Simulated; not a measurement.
# PbCsBr3, PBE with spin-orbit coupling: a self-consistent calculation at fixed positions

Program: an electronic-structure code (development build), plane waves with its own PAW datasets. The cell is strained, with displaced atoms. It was generated, and needn't be a real material.

## Input

Lengths are in Å, energies in eV and positions fractional. Keys for the starting density, mixing and convergence are left out.

```yaml
crystal:
  lattice:
    - [5.666023, -0.025254, -0.027497]
    - [-0.025254, 5.632608, 0.001865]
    - [-0.027497, 0.001865, 5.773865]
  atoms:
    - { symbol: Pb, position: [0.494345, 0.455302, 0.498188] }
    - { symbol: Cs, position: [0.99598, 0.990707, 0.966733] }
    - { symbol: Br, position: [0.022331, 0.516883, 0.511071] }
    - { symbol: Br, position: [0.524257, 0.014409, 0.526075] }
    - { symbol: Br, position: [0.510085, 0.499488, 0.989732] }
kpoints:
  mp_grid: { grid: [3, 3, 3], shift: [0.5, 0.0, 0.0] }
magnetization:
  noncollinear: true
  spin_orbit: true
scf:
  occupations: { method: fermi_dirac, width: 0.0323 }
hamiltonian:
  pseudopotentials: { kind: paw_fr }
  xc: pbe
basis:
  ecutwfc: 420
```

## Result

- Free energy: -25976.3394 eV per cell, -5195.2679 eV per atom (its zero depends on the PAW datasets)
- Energy extrapolated to zero smearing: -25976.3394 eV per cell
- Valence electrons: 44
- k-points at the start of the run: 14
- Spin: spinor wavefunctions, with every site's spin moment under 0.01 μB

Electrons near each atom are the smooth valence density's integral over a sphere (radii in Å: Pb 1.40, Cs 1.40, Br 1.40). The spheres may overlap, only waves up to 11 Å⁻¹ are summed, and the values aren't ionic charges.

| Atom | Electrons |
|---|---|
| Pb 1 | 12.07 |
| Cs 2 | 6.67 |
| Br 3 | 6.13 |
| Br 4 | 6.18 |
| Br 5 | 6.09 |

Long-wave Fourier components of the smooth valence density, as its integral over the cell times exp(-iG·r), in electrons:

| h k l | d, Å | Re | Im |
|---|---|---|---|
| 0 0 1 | 5.774 | -10.7 | 2.86 |
| 1 0 0 | 5.666 | -10.5 | 0.19 |
| 0 1 0 | 5.632 | -10.2 | -2.66 |
| 1 0 -1 | 4.063 | 9.82 | 0.27 |
| 0 1 1 | 4.033 | 9.38 | 4.01 |
| 0 1 -1 | 4.031 | 9.45 | 1.58 |
| 1 0 1 | 4.025 | 9.55 | 1.10 |
| 1 -1 0 | 4.012 | 9.50 | -2.32 |
| 1 1 0 | 3.977 | 9.53 | 5.12 |
| 1 -1 -1 | 3.306 | 5.70 | 1.24 |
| 1 1 -1 | 3.285 | 5.73 | -4.13 |
| 1 -1 1 | 3.284 | 5.55 | 1.38 |
| 1 1 1 | 3.265 | 5.20 | -3.92 |
| 0 0 2 | 2.887 | 17.5 | 0.43 |

This state isn't known to be the ground state.
